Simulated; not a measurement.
# B2Co3Hf, PBE: a self-consistent calculation at fixed positions

Program: an electronic-structure code (development build), plane waves with its own PAW datasets. The cell is strained, with displaced atoms. It was generated, and needn't be a real material.

## Input

Lengths are in Å, energies in eV and positions fractional. Keys for the starting density, mixing and convergence are left out.

```yaml
crystal:
  lattice:
    - [2.445968, 4.242211, -0.041692]
    - [-2.371606, 4.199278, -0.017937]
    - [-0.014901, -0.021595, 3.082821]
  atoms:
    - { symbol: B, position: [0.298399, 0.355578, 0.962498] }
    - { symbol: B, position: [0.634963, 0.687225, 0.066666] }
    - { symbol: Co, position: [0.4917, 0.499932, 0.515888] }
    - { symbol: Co, position: [0.505683, 0.006965, 0.505863] }
    - { symbol: Co, position: [0.973111, 0.524103, 0.514622] }
    - { symbol: Hf, position: [0.979359, 0.012408, 0.004693] }
kpoints:
  mp_grid: { grid: [4, 4, 6], shift: [0.5, 0.5, 0.5] }
magnetization:
  spin_polarized: false
scf:
  occupations: { method: fermi_dirac }
  lower_state_search: "off"
hamiltonian:
  pseudopotentials: { kind: paw }
  xc: pbe
basis:
  ecutwfc: 420
```

## Result

- Free energy: -31414.5358 eV per cell, -5235.7560 eV per atom (its zero depends on the PAW datasets)
- Energy extrapolated to zero smearing: -31414.4853 eV per cell
- Valence electrons: 83
- k-points at the start of the run: 48
- Spin: not polarised

Electrons near each atom are the smooth valence density's integral over a sphere (radii in Å: B 1.15, Co 1.39, Hf 1.40). The spheres may overlap, only waves up to 11 Å⁻¹ are summed, and the values aren't ionic charges.

| Atom | Electrons |
|---|---|
| B 1 | 3.13 |
| B 2 | 3.23 |
| Co 3 | 17.54 |
| Co 4 | 17.62 |
| Co 5 | 17.60 |
| Hf 6 | 23.93 |

Long-wave Fourier components of the smooth valence density, as its integral over the cell times exp(-iG·r), in electrons:

| h k l | d, Å | Re | Im |
|---|---|---|---|
| 1 1 0 | 4.220 | 4.26 | 2.59 |
| 1 0 0 | 4.216 | 4.00 | 4.49 |
| 0 1 0 | 4.152 | 4.32 | 0.21 |
| 0 0 1 | 3.083 | -18.0 | 2.15 |
| 1 0 -1 | 2.507 | 25.1 | 0.73 |
| 1 1 -1 | 2.506 | 26.2 | 0.18 |
| 0 1 1 | 2.477 | 25.5 | -4.47 |
| 0 1 -1 | 2.473 | 24.6 | -0.12 |
| 1 1 1 | 2.473 | 24.6 | -1.25 |
| 1 0 1 | 2.470 | 25.8 | -0.75 |
| 2 1 0 | 2.448 | 5.32 | -1.30 |
| 1 2 0 | 2.411 | 5.30 | -1.20 |
| 1 -1 0 | 2.408 | 5.42 | 0.65 |
| 2 2 0 | 2.110 | 41.9 | 1.08 |

This state isn't known to be the ground state.
